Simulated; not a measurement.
# Mn2Pd, PBE: a self-consistent calculation at fixed positions

Program: an electronic-structure code (development build), plane waves with its own PAW datasets. The cell is a known structure type with other elements put in, at an estimated volume. It was generated, and needn't be a real material.

## Input

Lengths are in Å, energies in eV and positions fractional. Keys for the starting density, mixing and convergence are left out.

```yaml
crystal:
  lattice:
    - [0.0, 2.651397, 2.651397]
    - [2.651397, 0.0, 2.651397]
    - [2.651397, 2.651397, 0.0]
  atoms:
    - { symbol: Mn, position: [0.25, 0.25, 0.25] }
    - { symbol: Mn, position: [0.75, 0.75, 0.75] }
    - { symbol: Pd, position: [0.0, 0.0, 0.0] }
kpoints:
  mp_grid: { grid: [6, 6, 6], shift: [0.0, 0.0, 0.0] }
magnetization:
  spin_polarized: false
scf:
  occupations: { method: fermi_dirac }
  lower_state_search: "off"
hamiltonian:
  pseudopotentials: { kind: paw }
  xc: pbe
basis:
  ecutwfc: 420
```

## Result

- Free energy: -14766.0232 eV per cell, -4922.0077 eV per atom (its zero depends on the PAW datasets)
- Energy extrapolated to zero smearing: -14765.9033 eV per cell
- Valence electrons: 48
- k-points at the start of the run: 16
- Spin: not polarised

Electrons near each atom are the smooth valence density's integral over a sphere (radii in Å: Mn 1.40, Pd 1.40). The spheres may overlap, only waves up to 11 Å⁻¹ are summed, and the values aren't ionic charges.

| Atom | Electrons |
|---|---|
| Mn 1 | 15.35 |
| Mn 2 | 15.35 |
| Pd 3 | 18.37 |

Long-wave Fourier components of the smooth valence density, as its integral over the cell times exp(-iG·r), in electrons:

| h k l | d, Å | Re | Im |
|---|---|---|---|
| 0 0 1 | 3.062 | 11.7 | 0.00 |
| 0 1 0 | 3.062 | 11.7 | 0.00 |
| 1 0 0 | 3.062 | 11.7 | 0.00 |
| 1 1 1 | 3.062 | 11.7 | 0.00 |
| 0 1 1 | 2.651 | -8.77 | 0.00 |
| 1 0 1 | 2.651 | -8.77 | 0.00 |
| 1 1 0 | 2.651 | -8.77 | 0.00 |
| 0 1 -1 | 1.875 | 20.5 | 0.00 |
| 1 0 -1 | 1.875 | 20.5 | 0.00 |
| 1 1 2 | 1.875 | 20.5 | 0.00 |
| 1 2 1 | 1.875 | 20.5 | 0.00 |
| 1 -1 0 | 1.875 | 20.5 | 0.00 |
| 2 1 1 | 1.875 | 20.5 | 0.00 |
| 0 1 2 | 1.599 | 4.77 | 0.00 |

This state isn't known to be the ground state.
